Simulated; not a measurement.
# Ag4Ho2, a composed functional: a self-consistent calculation at fixed positions

Program: an electronic-structure code (development build), plane waves with its own PAW datasets. The cell is a slab in vacuum. It was generated, and needn't be a real material.

## Input

Lengths are in Å, energies in eV and positions fractional. Keys for the starting density, mixing and convergence are left out.

```yaml
crystal:
  lattice:
    - [3.70694, 0.0, 0.0]
    - [1.825116, -7.25473, 0.0]
    - [0.0, 0.0, 13.786276]
  atoms:
    - { symbol: Ag, position: [0.298069, 0.51648, 0.077993] }
    - { symbol: Ag, position: [0.060357, 0.98966, 0.268784] }
    - { symbol: Ag, position: [0.644919, 0.868996, 0.102855] }
    - { symbol: Ag, position: [0.480777, 0.243497, 0.273353] }
    - { symbol: Ho, position: [0.909414, 0.247323, 0.09421], spin: 4.0 }
    - { symbol: Ho, position: [0.731085, 0.575297, 0.265322], spin: 4.0 }
kpoints:
  mp_grid: { grid: [5, 3, 1], shift: [0.5, 0.0, 0.0] }
magnetization:
  spin_polarized: true
scf:
  occupations: { method: fermi_dirac, width: 0.0423 }
hamiltonian:
  pseudopotentials: { kind: paw }
  xc:
    exchange: { pbe: { weight: 1.0, kappa: 0.634, mu: 0.2638 } }
    correlation: pbesol
basis:
  ecutwfc: 420
```

## Result

- Free energy: -53266.9460 eV per cell, -8877.8243 eV per atom (its zero depends on the PAW datasets)
- Energy extrapolated to zero smearing: -53266.9173 eV per cell
- Valence electrons: 118
- k-points at the start of the run: 8
- Spin: collinear
- Total spin moment of the cell: about 7.1 μB

Electrons near each atom are the smooth valence density's integral over a sphere (radii in Å: Ag 1.40, Ho 1.40). The spheres may overlap, only waves up to 11 Å⁻¹ are summed, and the values aren't ionic charges. The spin moments are the program's own, from other spheres that don't overlap.

| Atom | Electrons | Spin moment, μB |
|---|---|---|
| Ag 1 | 18.13 | 0.01 |
| Ag 2 | 18.08 | 0.01 |
| Ag 3 | 17.95 | 0.01 |
| Ag 4 | 18.19 | 0.01 |
| Ho 5 | 18.98 | 3.41 |
| Ho 6 | 18.87 | 3.38 |

Long-wave Fourier components of the smooth valence density, as its integral over the cell times exp(-iG·r), in electrons:

| h k l | d, Å | Re | Im |
|---|---|---|---|
| 0 0 1 | 13.786 | 41.3 | -88.5 |
| 0 1 0 | 7.255 | -3.81 | -12.1 |
| 0 0 2 | 6.893 | -30.6 | -36.1 |
| 0 1 1 | 6.420 | -15.7 | -2.55 |
| 0 1 -1 | 6.420 | 3.35 | -1.50 |
| 0 1 2 | 4.997 | -7.35 | 8.16 |
| 0 1 -2 | 4.997 | -6.68 | 0.84 |
| 0 0 3 | 4.595 | 9.23 | -1.65 |
| 0 1 3 | 3.882 | -2.06 | 1.44 |
| 0 1 -3 | 3.882 | -5.39 | -10.2 |
| 0 2 0 | 3.627 | 6.56 | -0.54 |
| 1 0 0 | 3.595 | -2.94 | 13.8 |
| 1 1 0 | 3.588 | 5.79 | -2.77 |
| 0 2 1 | 3.508 | -5.85 | 3.21 |

This state isn't known to be the ground state. An open f shell has many self-consistent states, and a run often ends in a higher one.
